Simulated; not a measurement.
# Cu2N2, PBE: a self-consistent calculation at fixed positions

Program: an electronic-structure code (development build), plane waves with its own PAW datasets. The cell is a known structure type with other elements put in, at an estimated volume. It was generated, and needn't be a real material.

## Input

Lengths are in Å, energies in eV and positions fractional. Keys for the starting density, mixing and convergence are left out.

```yaml
crystal:
  lattice:
    - [2.02610914, 2.02610914, 0.0]
    - [-2.02610914, 2.02610914, 0.0]
    - [0.0, 0.0, 4.05221827]
  atoms:
    - { symbol: Cu, position: [0.0, 0.0, 0.0], spin: 2.0 }
    - { symbol: Cu, position: [0.5, 0.5, 0.5], spin: 2.0 }
    - { symbol: "N", position: [0.0, 0.0, 0.5] }
    - { symbol: "N", position: [0.5, 0.5, 0.0] }
kpoints:
  mp_grid: { grid: [6, 6, 5], shift: [0.5, 0.5, 0.5] }
magnetization:
  spin_polarized: true
scf:
  occupations: { method: gaussian, width: 0.0137 }
hamiltonian:
  pseudopotentials: { kind: paw }
  xc: pbe
basis:
  ecutwfc: 420
```

## Result

- Free energy: -14013.9490 eV per cell, -3503.4873 eV per atom (its zero depends on the PAW datasets)
- Energy extrapolated to zero smearing: -14013.9490 eV per cell
- Valence electrons: 48
- k-points at the start of the run: 18
- Spin: collinear
- Total spin moment of the cell: about -0.2 μB

Electrons near each atom are the smooth valence density's integral over a sphere (radii in Å: Cu 1.40, N 1.02). The spheres may overlap, only waves up to 11 Å⁻¹ are summed, and the values aren't ionic charges. The spin moments are the program's own, from other spheres that don't overlap.

| Atom | Electrons | Spin moment, μB |
|---|---|---|
| Cu 1 | 19.26 | -0.03 |
| Cu 2 | 19.26 | -0.03 |
| N 3 | 4.85 | -0.05 |
| N 4 | 4.85 | -0.05 |

Long-wave Fourier components of the smooth valence density, as its integral over the cell times exp(-iG·r), in electrons:

| h k l | d, Å | Re | Im |
|---|---|---|---|
| 0 1 1 | 2.340 | 20.1 | 0.00 |
| 0 1 -1 | 2.340 | 20.1 | 0.00 |
| 1 0 1 | 2.340 | 20.1 | 0.00 |
| 1 0 -1 | 2.340 | 20.1 | 0.00 |
| 1 1 0 | 2.026 | 27.1 | 0.00 |
| 1 -1 0 | 2.026 | 27.1 | 0.00 |
| 0 0 2 | 2.026 | 27.1 | 0.00 |
| 0 2 0 | 1.433 | 18.0 | 0.00 |
| 2 0 0 | 1.433 | 18.0 | 0.00 |
| 1 1 2 | 1.433 | 18.0 | 0.00 |
| 1 1 -2 | 1.433 | 18.0 | 0.00 |
| 1 -1 2 | 1.433 | 18.0 | 0.00 |
| 1 -1 -2 | 1.433 | 18.0 | 0.00 |
| 1 2 1 | 1.222 | 11.9 | 0.00 |

This state isn't known to be the ground state.
